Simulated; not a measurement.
# Ca2Cu2F8, PBE: a self-consistent calculation at fixed positions

Program: an electronic-structure code (development build), plane waves with its own PAW datasets. The cell is disordered. It was generated, and needn't be a real material.

## Input

Lengths are in Å, energies in eV and positions fractional. Keys for the starting density, mixing and convergence are left out.

```yaml
crystal:
  lattice:
    - [5.092394, 0.729506, 1.68903]
    - [0.936867, 5.466837, 0.605535]
    - [-1.648569, -0.552003, 5.428334]
  atoms:
    - { symbol: Ca, position: [0.848147, 0.335533, 0.960307] }
    - { symbol: Ca, position: [0.324834, 0.422143, 0.602466] }
    - { symbol: Cu, position: [0.443771, 0.9816, 0.940785] }
    - { symbol: Cu, position: [0.213211, 0.642276, 0.113893] }
    - { symbol: F, position: [0.049677, 0.017459, 0.48701] }
    - { symbol: F, position: [0.405146, 0.851934, 0.561574] }
    - { symbol: F, position: [0.791835, 0.953317, 0.17419] }
    - { symbol: F, position: [0.658308, 0.685048, 0.29169] }
    - { symbol: F, position: [0.915578, 0.772482, 0.419737] }
    - { symbol: F, position: [0.495356, 0.014216, 0.335382] }
    - { symbol: F, position: [0.916914, 0.355475, 0.411162] }
    - { symbol: F, position: [0.708943, 0.60806, 0.591495] }
kpoints:
  mp_grid: { grid: [4, 4, 3], shift: [0.0, 0.5, 0.0] }
magnetization:
  spin_polarized: false
scf:
  occupations: { method: fermi_dirac }
  lower_state_search: "off"
hamiltonian:
  pseudopotentials: { kind: paw }
  xc: pbe
basis:
  ecutwfc: 420
```

## Result

- Free energy: -23330.1266 eV per cell, -1944.1772 eV per atom (its zero depends on the PAW datasets)
- Energy extrapolated to zero smearing: -23329.9894 eV per cell
- Valence electrons: 114
- k-points at the start of the run: 24
- Spin: not polarised

Electrons near each atom are the smooth valence density's integral over a sphere (radii in Å: Ca 1.40, Cu 1.40, F 0.96). The spheres may overlap, only waves up to 11 Å⁻¹ are summed, and the values aren't ionic charges.

| Atom | Electrons |
|---|---|
| Ca 1 | 8.31 |
| Ca 2 | 8.32 |
| Cu 3 | 18.06 |
| Cu 4 | 18.09 |
| F 5 | 6.54 |
| F 6 | 6.61 |
| F 7 | 6.66 |
| F 8 | 6.68 |
| F 9 | 6.62 |
| F 10 | 6.65 |
| F 11 | 6.61 |
| F 12 | 6.66 |

Long-wave Fourier components of the smooth valence density, as its integral over the cell times exp(-iG·r), in electrons:

| h k l | d, Å | Re | Im |
|---|---|---|---|
| 0 0 1 | 5.693 | -0.54 | -17.3 |
| 0 1 0 | 5.273 | 7.67 | 22.1 |
| 1 0 0 | 5.121 | -9.13 | -4.68 |
| 1 1 0 | 4.470 | -12.0 | -7.25 |
| 0 1 -1 | 3.962 | -7.69 | -0.23 |
| 1 0 1 | 3.858 | -4.27 | -20.8 |
| 0 1 1 | 3.782 | 19.0 | -0.43 |
| 1 0 -1 | 3.758 | -14.2 | -0.48 |
| 1 1 -1 | 3.544 | -13.2 | 11.2 |
| 1 1 1 | 3.488 | 13.5 | 5.55 |
| 1 -1 0 | 3.192 | -23.0 | 6.91 |
| 0 0 2 | 2.847 | 24.8 | -2.60 |
| 1 -1 1 | 2.839 | -23.5 | 8.43 |
| 1 -1 -1 | 2.733 | -38.0 | 2.79 |

This state isn't known to be the ground state.
